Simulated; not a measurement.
# Ge8Ag7La8, a composed functional: a self-consistent calculation at fixed positions

Program: an electronic-structure code (development build), plane waves with its own PAW datasets. The cell is a crystal's, with a point defect. It was generated, and needn't be a real material.

## Input

Lengths are in Å, energies in eV and positions fractional. Keys for the starting density, mixing and convergence are left out.

```yaml
crystal:
  lattice:
    - [6.733616, 3.882466, -0.007764]
    - [-4.502041, 7.787387, -0.001474]
    - [-0.006086, -0.004988, 7.777075]
  atoms:
    - { symbol: Ge, position: [0.192751, 0.256556, 0.465738] }
    - { symbol: Ge, position: [0.129799, 0.749615, 0.465624] }
    - { symbol: Ge, position: [0.66129, 0.995558, 0.482069] }
    - { symbol: Ge, position: [0.688381, 0.485507, 0.427542] }
    - { symbol: Ge, position: [0.34263, 0.509492, 0.947862] }
    - { symbol: Ge, position: [0.33707, 0.94769, 0.982926] }
    - { symbol: Ge, position: [0.852414, 0.264168, 0.934852] }
    - { symbol: Ge, position: [0.852329, 0.744132, 0.944399] }
    - { symbol: Ag, position: [0.168247, 0.775886, 0.969598] }
    - { symbol: Ag, position: [0.658283, 0.024986, 0.010841] }
    - { symbol: Ag, position: [0.658726, 0.466384, 0.022061] }
    - { symbol: Ag, position: [0.303783, 0.490903, 0.476103] }
    - { symbol: Ag, position: [0.331827, 0.025456, 0.504795] }
    - { symbol: Ag, position: [0.837761, 0.264669, 0.537651] }
    - { symbol: Ag, position: [0.773828, 0.70964, 0.517751] }
    - { symbol: La, position: [0.947076, 0.02469, 0.237328] }
    - { symbol: La, position: [0.995483, 0.516568, 0.278848] }
    - { symbol: La, position: [0.489744, 0.756801, 0.226321] }
    - { symbol: La, position: [0.483902, 0.248138, 0.247852] }
    - { symbol: La, position: [0.982664, 0.01719, 0.775609] }
    - { symbol: La, position: [0.968774, 0.504831, 0.783336] }
    - { symbol: La, position: [0.533111, 0.762587, 0.758161] }
    - { symbol: La, position: [0.514799, 0.270798, 0.760479] }
kpoints:
  mp_grid: { grid: [3, 2, 3], shift: [0.5, 0.5, 0.5] }
magnetization:
  spin_polarized: false
scf:
  occupations: { method: fermi_dirac, width: 0.0403 }
  lower_state_search: "off"
hamiltonian:
  pseudopotentials: { kind: paw }
  xc: { exchange: { slater: 0.61, rpbe: 0.39 }, correlation: lyp }
basis:
  ecutwfc: 420
```

## Result

- Free energy: -134984.8543 eV per cell, -5868.9067 eV per atom (its zero depends on the PAW datasets)
- Energy extrapolated to zero smearing: -134984.8285 eV per cell
- Valence electrons: 333
- k-points at the start of the run: 9
- Spin: not polarised

Electrons near each atom are the smooth valence density's integral over a sphere (radii in Å: Ge 1.40, Ag 1.40, La 1.40). The spheres may overlap, only waves up to 11 Å⁻¹ are summed, and the values aren't ionic charges.

| Atom | Electrons |
|---|---|
| Ge 1 | 13.35 |
| Ge 2 | 12.93 |
| Ge 3 | 13.05 |
| Ge 4 | 13.42 |
| Ge 5 | 13.01 |
| Ge 6 | 13.74 |
| Ge 7 | 13.33 |
| Ge 8 | 13.24 |
| Ag 9 | 18.65 |
| Ag 10 | 18.31 |
| Ag 11 | 18.36 |
| Ag 12 | 18.31 |
| Ag 13 | 18.23 |
| Ag 14 | 18.27 |
| Ag 15 | 18.42 |
| La 16 | 8.19 |
| La 17 | 8.37 |
| La 18 | 8.23 |
| La 19 | 8.28 |
| La 20 | 8.28 |
| La 21 | 8.41 |
| La 22 | 8.34 |
| La 23 | 8.24 |

Long-wave Fourier components of the smooth valence density, as the integral over the cell of the density times exp(-iG·r), in electrons:

| h k l | d, Å | Re | Im |
|---|---|---|---|
| 0 1 0 | 8.995 | -6.32 | 9.94 |
| 0 0 1 | 7.777 | -13.1 | 6.20 |
| 1 0 0 | 7.773 | -10.2 | 22.3 |
| 1 -1 0 | 5.885 | -21.8 | -13.9 |
| 0 1 -1 | 5.884 | 10.4 | 16.5 |
| 0 1 1 | 5.882 | 6.03 | 24.2 |
| 1 1 0 | 5.878 | 10.3 | 1.79 |
| 1 0 -1 | 5.503 | -2.58 | 2.35 |
| 1 0 1 | 5.492 | -14.1 | 20.8 |
| 1 -1 -1 | 4.696 | -18.0 | -2.99 |
| 1 1 -1 | 4.693 | 34.2 | 4.18 |
| 1 -1 1 | 4.690 | -22.8 | -11.9 |
| 1 1 1 | 4.685 | 39.7 | 11.1 |
| 0 2 0 | 4.497 | 12.9 | 7.37 |

This state isn't known to be the ground state.
